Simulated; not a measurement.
# Lu4N2O6Al2, PBE: a self-consistent calculation at fixed positions

Program: an electronic-structure code (development build), plane waves with its own PAW datasets. The cell is a slab in vacuum. It was generated, and needn't be a real material.

## Input

Lengths are in Å, energies in eV and positions fractional. Keys for the starting density, mixing and convergence are left out.

```yaml
crystal:
  lattice:
    - [6.483524, 0.0, 0.0]
    - [0.944603, -3.390072, 0.0]
    - [0.0, 0.0, 23.26048569]
  atoms:
    - { symbol: Lu, position: [0.712087, 0.645744, 0.36542659] }
    - { symbol: Lu, position: [0.863469, 0.562085, 0.50903967] }
    - { symbol: "N", position: [0.746888, 0.121821, 0.43858675] }
    - { symbol: "N", position: [0.91992, 0.039814, 0.5836429] }
    - { symbol: O, position: [0.138614, 0.92222, 0.48753631] }
    - { symbol: O, position: [0.302338, 0.843161, 0.63457341] }
    - { symbol: O, position: [0.060315, 0.463532, 0.41487659] }
    - { symbol: O, position: [0.223471, 0.391459, 0.5618495] }
    - { symbol: Al, position: [0.071886, 0.952683, 0.41399756] }
    - { symbol: Al, position: [0.235255, 0.890751, 0.55945251] }
    - { symbol: O, position: [0.372539, 0.810363, 0.38932753] }
    - { symbol: O, position: [0.538042, 0.732345, 0.5336354] }
    - { symbol: Lu, position: [0.403671, 0.299599, 0.46763887] }
    - { symbol: Lu, position: [0.562388, 0.212325, 0.61366796] }
kpoints:
  mp_grid: { grid: [3, 5, 1], shift: [0.5, 0.0, 0.0] }
magnetization:
  spin_polarized: false
scf:
  occupations: { method: fermi_dirac, width: 0.0339 }
  lower_state_search: "off"
hamiltonian:
  pseudopotentials: { kind: paw }
  xc: pbe
efield:
  axis: 3
  dipole_correction: true
basis:
  ecutwfc: 420
```

## Result

- Free energy: -64191.2921 eV per cell, -4585.0923 eV per atom (its zero depends on the PAW datasets)
- Energy extrapolated to zero smearing: -64191.2731 eV per cell
- Valence electrons: 152
- k-points at the start of the run: 8
- Spin: not polarised

Electrons near each atom are the smooth valence density's integral over a sphere (radii in Å: Lu 1.40, N 1.02, O 0.95, Al 1.40). The spheres may overlap, only waves up to 11 Å⁻¹ are summed, and the values aren't ionic charges.

| Atom | Electrons |
|---|---|
| Lu 1 | 22.86 |
| Lu 2 | 23.02 |
| N 3 | 4.86 |
| N 4 | 4.65 |
| O 5 | 5.92 |
| O 6 | 5.62 |
| O 7 | 5.88 |
| O 8 | 5.88 |
| Al 9 | 4.32 |
| Al 10 | 4.97 |
| O 11 | 5.66 |
| O 12 | 5.75 |
| Lu 13 | 22.96 |
| Lu 14 | 22.80 |

Long-wave Fourier components of the smooth valence density, as its integral over the cell times exp(-iG·r), in electrons:

| h k l | d, Å | Re | Im |
|---|---|---|---|
| 0 0 1 | 23.261 | -129 | -5.02 |
| 0 0 2 | 11.630 | 74.6 | 5.98 |
| 0 0 3 | 7.753 | -17.8 | -2.96 |
| 1 0 0 | 6.246 | -24.9 | 18.0 |
| 1 0 1 | 6.032 | 27.8 | -18.3 |
| 1 0 -1 | 6.032 | 7.74 | -5.91 |
| 0 0 4 | 5.815 | -13.8 | -0.04 |
| 1 0 2 | 5.502 | -10.7 | 6.88 |
| 1 0 -2 | 5.502 | 9.58 | -9.66 |
| 1 0 3 | 4.864 | -17.8 | 8.31 |
| 1 0 -3 | 4.864 | -15.2 | 16.9 |
| 0 0 5 | 4.652 | 11.8 | -1.16 |
| 1 0 4 | 4.256 | 40.4 | -18.3 |
| 1 0 -4 | 4.256 | 7.32 | -9.04 |

This state isn't known to be the ground state.
